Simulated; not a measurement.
# W2Cu2Be2O2, a composed functional: a self-consistent calculation at fixed positions

Program: an electronic-structure code (development build), plane waves with its own PAW datasets. The cell is a known structure type with other elements put in, at an estimated volume. It was generated, and needn't be a real material.

## Input

Lengths are in Å, energies in eV and positions fractional. Keys for the starting density, mixing and convergence are left out.

```yaml
crystal:
  lattice:
    - [3.420343, 0.0, 0.0]
    - [0.0, 3.420343, 0.0]
    - [0.0, 0.0, 7.423207]
  atoms:
    - { symbol: W, position: [0.25, 0.25, 0.66362] }
    - { symbol: W, position: [0.75, 0.75, 0.33638] }
    - { symbol: Cu, position: [0.75, 0.25, 0.0] }
    - { symbol: Cu, position: [0.25, 0.75, 0.0] }
    - { symbol: Be, position: [0.25, 0.25, 0.1784] }
    - { symbol: Be, position: [0.75, 0.75, 0.8216] }
    - { symbol: O, position: [0.75, 0.25, 0.5] }
    - { symbol: O, position: [0.25, 0.75, 0.5] }
kpoints:
  mp_grid: { grid: [5, 5, 3], shift: [0.5, 0.5, 0.0] }
magnetization:
  spin_polarized: false
scf:
  occupations: { method: cold, width: 0.0741 }
  lower_state_search: "off"
hamiltonian:
  pseudopotentials: { kind: paw }
  xc: { exchange: { slater: 0.74, pbe: 0.26 }, correlation: lyp }
basis:
  ecutwfc: 420
```

## Result

- Free energy: -34618.4604 eV per cell, -4327.3076 eV per atom (its zero depends on the PAW datasets)
- Energy extrapolated to zero smearing: -34618.4587 eV per cell
- Valence electrons: 82
- k-points at the start of the run: 12
- Spin: not polarised

Electrons near each atom are the smooth valence density's integral over a sphere (radii in Å: W 1.40, Cu 1.40, Be 1.31, O 0.95). The spheres may overlap, only waves up to 11 Å⁻¹ are summed, and the values aren't ionic charges.

| Atom | Electrons |
|---|---|
| W 1 | 12.48 |
| W 2 | 12.48 |
| Cu 3 | 19.11 |
| Cu 4 | 19.11 |
| Be 5 | 2.40 |
| Be 6 | 2.40 |
| O 7 | 5.81 |
| O 8 | 5.81 |

Long-wave Fourier components of the smooth valence density, as its integral over the cell times exp(-iG·r), in electrons:

| h k l | d, Å | Re | Im |
|---|---|---|---|
| 0 0 1 | 7.423 | 13.5 | 0.00 |
| 0 0 2 | 3.712 | 31.7 | 0.00 |
| 0 1 1 | 3.106 | 11.7 | 0.00 |
| 0 1 -1 | 3.106 | -11.7 | 0.00 |
| 1 0 1 | 3.106 | 11.7 | 0.00 |
| 1 0 -1 | 3.106 | -11.7 | 0.00 |
| 0 1 2 | 2.515 | -10.8 | 0.00 |
| 0 1 -2 | 2.515 | 10.8 | 0.00 |
| 1 0 2 | 2.515 | -10.8 | 0.00 |
| 1 0 -2 | 2.515 | 10.8 | 0.00 |
| 0 0 3 | 2.474 | 29.3 | 0.00 |
| 1 1 0 | 2.418 | 21.9 | 0.00 |
| 1 -1 0 | 2.418 | -21.9 | 0.00 |
| 1 1 1 | 2.300 | 23.0 | 0.00 |

This state isn't known to be the ground state.
